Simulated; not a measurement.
# Lu6Pb2, PBE: a self-consistent calculation at fixed positions

Program: an electronic-structure code (development build), plane waves with its own PAW datasets. The cell is a known structure type with other elements put in, at an estimated volume. It was generated, and needn't be a real material.

## Input

Lengths are in Å, energies in eV and positions fractional. Keys for the starting density, mixing and convergence are left out.

```yaml
crystal:
  lattice:
    - [5.785334, 0.0, 0.0]
    - [0.0, 5.785334, 0.0]
    - [0.0, 0.0, 5.785334]
  atoms:
    - { symbol: Lu, position: [0.25, 0.0, 0.5] }
    - { symbol: Lu, position: [0.5, 0.75, 0.0] }
    - { symbol: Lu, position: [0.75, 0.0, 0.5] }
    - { symbol: Lu, position: [0.5, 0.25, 0.0] }
    - { symbol: Lu, position: [0.0, 0.5, 0.75] }
    - { symbol: Lu, position: [0.0, 0.5, 0.25] }
    - { symbol: Pb, position: [0.0, 0.0, 0.0] }
    - { symbol: Pb, position: [0.5, 0.5, 0.5] }
kpoints:
  mp_grid: { grid: [3, 3, 3], shift: [0.0, 0.0, 0.0] }
magnetization:
  spin_polarized: false
scf:
  occupations: { method: fermi_dirac }
  lower_state_search: "off"
hamiltonian:
  pseudopotentials: { kind: paw }
  xc: pbe
basis:
  ecutwfc: 420
```

## Result

- Free energy: -112208.1352 eV per cell, -14026.0169 eV per atom (its zero depends on the PAW datasets)
- Energy extrapolated to zero smearing: -112207.9843 eV per cell
- Valence electrons: 178
- k-points at the start of the run: 4
- Spin: not polarised

Electrons near each atom are the smooth valence density's integral over a sphere (radii in Å: Lu 1.40, Pb 1.40). The spheres may overlap, only waves up to 11 Å⁻¹ are summed, and the values aren't ionic charges.

| Atom | Electrons |
|---|---|
| Lu 1 | 23.04 |
| Lu 2 | 23.04 |
| Lu 3 | 23.04 |
| Lu 4 | 23.04 |
| Lu 5 | 23.04 |
| Lu 6 | 23.04 |
| Pb 7 | 12.29 |
| Pb 8 | 12.29 |

Long-wave Fourier components of the smooth valence density, as its integral over the cell times exp(-iG·r), in electrons:

| h k l | d, Å | Re | Im |
|---|---|---|---|
| 0 1 1 | 4.091 | -20.5 | 0.00 |
| 0 1 -1 | 4.091 | -20.5 | 0.00 |
| 1 0 1 | 4.091 | -20.5 | 0.00 |
| 1 0 -1 | 4.091 | -20.5 | 0.00 |
| 1 1 0 | 4.091 | -20.5 | 0.00 |
| 1 -1 0 | 4.091 | -20.5 | 0.00 |
| 0 0 2 | 2.893 | 48.4 | 0.00 |
| 0 2 0 | 2.893 | 48.4 | 0.00 |
| 2 0 0 | 2.893 | 48.4 | 0.00 |
| 0 1 2 | 2.587 | 62.2 | 0.00 |
| 0 1 -2 | 2.587 | 62.2 | 0.00 |
| 0 2 1 | 2.587 | -62.2 | 0.00 |
| 0 2 -1 | 2.587 | -62.2 | 0.00 |
| 1 0 2 | 2.587 | -62.2 | 0.00 |

This state isn't known to be the ground state.
